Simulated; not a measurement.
# In2Si2N7, r2SCAN: a self-consistent calculation at fixed positions

Program: an electronic-structure code (development build), plane waves with its own PAW datasets. The cell is a known structure type with other elements put in, at an estimated volume. It was generated, and needn't be a real material.

## Input

Lengths are in Å, energies in eV and positions fractional. Keys for the starting density, mixing and convergence are left out.

```yaml
crystal:
  lattice:
    - [3.402728, 4.418513, 0.0]
    - [3.402728, -4.418513, 0.0]
    - [1.082587, 0.0, -4.711715]
  atoms:
    - { symbol: In, position: [0.30771, 0.69229, 0.0] }
    - { symbol: In, position: [0.69229, 0.30771, 0.0] }
    - { symbol: Si, position: [0.2203, 0.2203, 0.5899] }
    - { symbol: Si, position: [0.7797, 0.7797, 0.4101] }
    - { symbol: "N", position: [0.0, 0.0, 0.5] }
    - { symbol: "N", position: [0.3902, 0.3902, 0.2823] }
    - { symbol: "N", position: [0.6098, 0.6098, 0.7177] }
    - { symbol: "N", position: [0.3912, 0.0784, 0.7817] }
    - { symbol: "N", position: [0.9216, 0.6088, 0.2183] }
    - { symbol: "N", position: [0.6088, 0.9216, 0.2183] }
    - { symbol: "N", position: [0.0784, 0.3912, 0.7817] }
kpoints:
  mp_grid: { grid: [4, 4, 4], shift: [0.5, 0.5, 0.5] }
magnetization:
  spin_polarized: false
scf:
  occupations: { method: fermi_dirac }
  lower_state_search: "off"
hamiltonian:
  pseudopotentials: { kind: paw }
  xc: r2scan
basis:
  ecutwfc: 500
```

## Result

- Free energy: -15187.9933 eV per cell, -1380.7267 eV per atom (its zero depends on the PAW datasets)
- Energy extrapolated to zero smearing: -15187.8541 eV per cell
- Valence electrons: 69
- k-points at the start of the run: 20
- Spin: not polarised

Electrons near each atom are the smooth valence density's integral over a sphere (radii in Å: In 1.40, Si 1.40, N 1.02). The spheres may overlap, only waves up to 11 Å⁻¹ are summed, and the values aren't ionic charges.

| Atom | Electrons |
|---|---|
| In 1 | 11.62 |
| In 2 | 11.62 |
| Si 3 | 6.46 |
| Si 4 | 6.46 |
| N 5 | 5.04 |
| N 6 | 4.88 |
| N 7 | 4.88 |
| N 8 | 4.85 |
| N 9 | 4.85 |
| N 10 | 4.85 |
| N 11 | 4.85 |

Long-wave Fourier components of the smooth valence density, as its integral over the cell times exp(-iG·r), in electrons:

| h k l | d, Å | Re | Im |
|---|---|---|---|
| 0 1 0 | 5.305 | -7.95 | 0.00 |
| 1 0 0 | 5.305 | -7.95 | 0.00 |
| 0 0 1 | 4.712 | 13.5 | 0.00 |
| 1 -1 0 | 4.418 | -4.17 | 0.00 |
| 0 1 1 | 3.885 | -4.05 | 0.00 |
| 1 0 1 | 3.885 | -4.05 | 0.00 |
| 1 1 0 | 3.316 | 4.47 | 0.00 |
| 0 1 -1 | 3.246 | -13.1 | 0.00 |
| 1 0 -1 | 3.246 | -13.1 | 0.00 |
| 1 -1 1 | 3.223 | -20.1 | 0.00 |
| 1 -1 -1 | 3.223 | -20.1 | 0.00 |
| 1 1 1 | 3.053 | 20.1 | 0.00 |
| 1 -2 0 | 2.692 | 9.57 | 0.00 |
| 2 -1 0 | 2.692 | 9.57 | 0.00 |

This state isn't known to be the ground state.
